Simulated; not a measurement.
# Hg2Mo6Se6, revPBE: a self-consistent calculation at fixed positions

Program: an electronic-structure code (development build), plane waves with its own PAW datasets. The cell is a known structure type with other elements put in, at an estimated volume. It was generated, and needn't be a real material.

## Input

Lengths are in Å, energies in eV and positions fractional. Keys for the starting density, mixing and convergence are left out.

```yaml
crystal:
  lattice:
    - [6.718196, 0.0, 0.0]
    - [-0.518922, 6.698123, 0.0]
    - [-0.518922, -0.56068, 6.67462]
  atoms:
    - { symbol: Hg, position: [0.18894, 0.18894, 0.18894] }
    - { symbol: Hg, position: [0.81106, 0.81106, 0.81106] }
    - { symbol: Mo, position: [0.22024, 0.40792, 0.54803] }
    - { symbol: Mo, position: [0.54803, 0.22024, 0.40792] }
    - { symbol: Mo, position: [0.40792, 0.54803, 0.22024] }
    - { symbol: Mo, position: [0.77976, 0.59208, 0.45197] }
    - { symbol: Mo, position: [0.45197, 0.77976, 0.59208] }
    - { symbol: Mo, position: [0.59208, 0.45197, 0.77976] }
    - { symbol: Se, position: [0.37551, 0.13347, 0.7199] }
    - { symbol: Se, position: [0.7199, 0.37551, 0.13347] }
    - { symbol: Se, position: [0.13347, 0.7199, 0.37551] }
    - { symbol: Se, position: [0.62449, 0.86653, 0.2801] }
    - { symbol: Se, position: [0.2801, 0.62449, 0.86653] }
    - { symbol: Se, position: [0.86653, 0.2801, 0.62449] }
kpoints:
  mp_grid: { grid: [3, 3, 3], shift: [0.0, 0.0, 0.0] }
magnetization:
  spin_polarized: false
scf:
  occupations: { method: gaussian, width: 0.1235 }
  lower_state_search: "off"
hamiltonian:
  pseudopotentials: { kind: paw }
  xc: revpbe
basis:
  ecutwfc: 420
```

## Result

- Free energy: -90256.0463 eV per cell, -6446.8605 eV per atom (its zero depends on the PAW datasets)
- Energy extrapolated to zero smearing: -90256.0412 eV per cell
- Valence electrons: 220
- k-points at the start of the run: 6
- Spin: not polarised

Electrons near each atom are the smooth valence density's integral over a sphere (radii in Å: Hg 1.40, Mo 1.40, Se 1.40). The spheres may overlap, only waves up to 11 Å⁻¹ are summed, and the values aren't ionic charges.

| Atom | Electrons |
|---|---|
| Hg 1 | 18.64 |
| Hg 2 | 18.64 |
| Mo 3 | 12.91 |
| Mo 4 | 12.91 |
| Mo 5 | 12.91 |
| Mo 6 | 12.91 |
| Mo 7 | 12.91 |
| Mo 8 | 12.91 |
| Se 9 | 15.32 |
| Se 10 | 15.32 |
| Se 11 | 15.32 |
| Se 12 | 15.32 |
| Se 13 | 15.32 |
| Se 14 | 15.32 |

Long-wave Fourier components of the smooth valence density, as its integral over the cell times exp(-iG·r), in electrons:

| h k l | d, Å | Re | Im |
|---|---|---|---|
| 0 0 1 | 6.675 | -32.7 | 0.00 |
| 0 1 0 | 6.675 | -32.7 | 0.00 |
| 1 0 0 | 6.675 | -32.7 | 0.00 |
| 0 1 -1 | 4.931 | 7.97 | 0.00 |
| 1 0 -1 | 4.931 | 7.97 | 0.00 |
| 1 -1 0 | 4.931 | 7.97 | 0.00 |
| 1 1 0 | 4.534 | -3.25 | 0.00 |
| 0 1 1 | 4.534 | -3.25 | 0.00 |
| 1 0 1 | 4.534 | -3.25 | 0.00 |
| 1 1 -1 | 3.966 | 19.5 | 0.00 |
| 1 -1 1 | 3.966 | 19.5 | 0.00 |
| 1 -1 -1 | 3.966 | 19.5 | 0.00 |
| 1 1 1 | 3.567 | 7.74 | 0.00 |
| 0 0 2 | 3.337 | -38.3 | 0.00 |

This state isn't known to be the ground state.
